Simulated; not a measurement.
# BaFeC2O6, PBEsol: a self-consistent calculation at fixed positions

Program: an electronic-structure code (development build), plane waves with its own PAW datasets. The cell is a known structure type with other elements put in, at an estimated volume. It was generated, and needn't be a real material.

## Input

Lengths are in Å, energies in eV and positions fractional. Keys for the starting density, mixing and convergence are left out.

```yaml
crystal:
  lattice:
    - [5.02769869, 0.0, 0.0]
    - [-2.51384934, 4.35411524, 0.0]
    - [-2.51384934, 1.45136836, 5.60192056]
  atoms:
    - { symbol: Ba, position: [0.0, 0.0, 0.0] }
    - { symbol: Fe, position: [0.5, 0.5, 0.5] }
    - { symbol: C, position: [0.242, 0.758, 0.726] }
    - { symbol: C, position: [0.758, 0.242, 0.274] }
    - { symbol: O, position: [0.441, 0.669, 0.726] }
    - { symbol: O, position: [0.331, 0.046, 0.726] }
    - { symbol: O, position: [0.954, 0.559, 0.726] }
    - { symbol: O, position: [0.669, 0.441, 0.274] }
    - { symbol: O, position: [0.046, 0.331, 0.274] }
    - { symbol: O, position: [0.559, 0.954, 0.274] }
kpoints:
  mp_grid: { grid: [4, 4, 3], shift: [0.0, 0.0, 0.0] }
magnetization:
  spin_polarized: false
scf:
  occupations: { method: fermi_dirac, width: 0.0134 }
  lower_state_search: "off"
hamiltonian:
  pseudopotentials: { kind: paw }
  xc: pbesol
basis:
  ecutwfc: 420
```

## Result

- Free energy: -14170.5533 eV per cell, -1417.0553 eV per atom (its zero depends on the PAW datasets)
- Energy extrapolated to zero smearing: -14170.5533 eV per cell
- Valence electrons: 70
- k-points at the start of the run: 17
- Spin: not polarised

Electrons near each atom are the smooth valence density's integral over a sphere (radii in Å: Ba 1.40, Fe 1.40, C 1.06, O 0.95). The spheres may overlap, only waves up to 11 Å⁻¹ are summed, and the values aren't ionic charges.

| Atom | Electrons |
|---|---|
| Ba 1 | 7.35 |
| Fe 2 | 15.59 |
| C 3 | 6.00 |
| C 4 | 6.00 |
| O 5 | 5.94 |
| O 6 | 5.94 |
| O 7 | 5.94 |
| O 8 | 5.94 |
| O 9 | 5.94 |
| O 10 | 5.94 |

Long-wave Fourier components of the smooth valence density, as its integral over the cell times exp(-iG·r), in electrons:

| h k l | d, Å | Re | Im |
|---|---|---|---|
| 0 0 1 | 5.602 | -13.2 | 0.00 |
| 1 -1 -1 | 4.215 | -12.2 | 0.00 |
| 0 1 0 | 4.215 | -12.2 | 0.00 |
| 1 0 0 | 4.215 | -12.2 | 0.00 |
| 1 0 -1 | 3.866 | 3.98 | 0.00 |
| 1 -1 0 | 3.866 | 3.98 | 0.00 |
| 0 1 1 | 3.866 | 3.98 | 0.00 |
| 1 0 1 | 3.023 | 27.9 | 0.00 |
| 1 -1 -2 | 3.023 | 27.9 | 0.00 |
| 0 1 -1 | 3.023 | 27.9 | 0.00 |
| 0 0 2 | 2.801 | -14.1 | 0.00 |
| 1 0 -2 | 2.661 | -1.14 | 0.00 |
| 1 -1 1 | 2.661 | -1.14 | 0.00 |
| 0 1 2 | 2.661 | -1.14 | 0.00 |

This state isn't known to be the ground state.
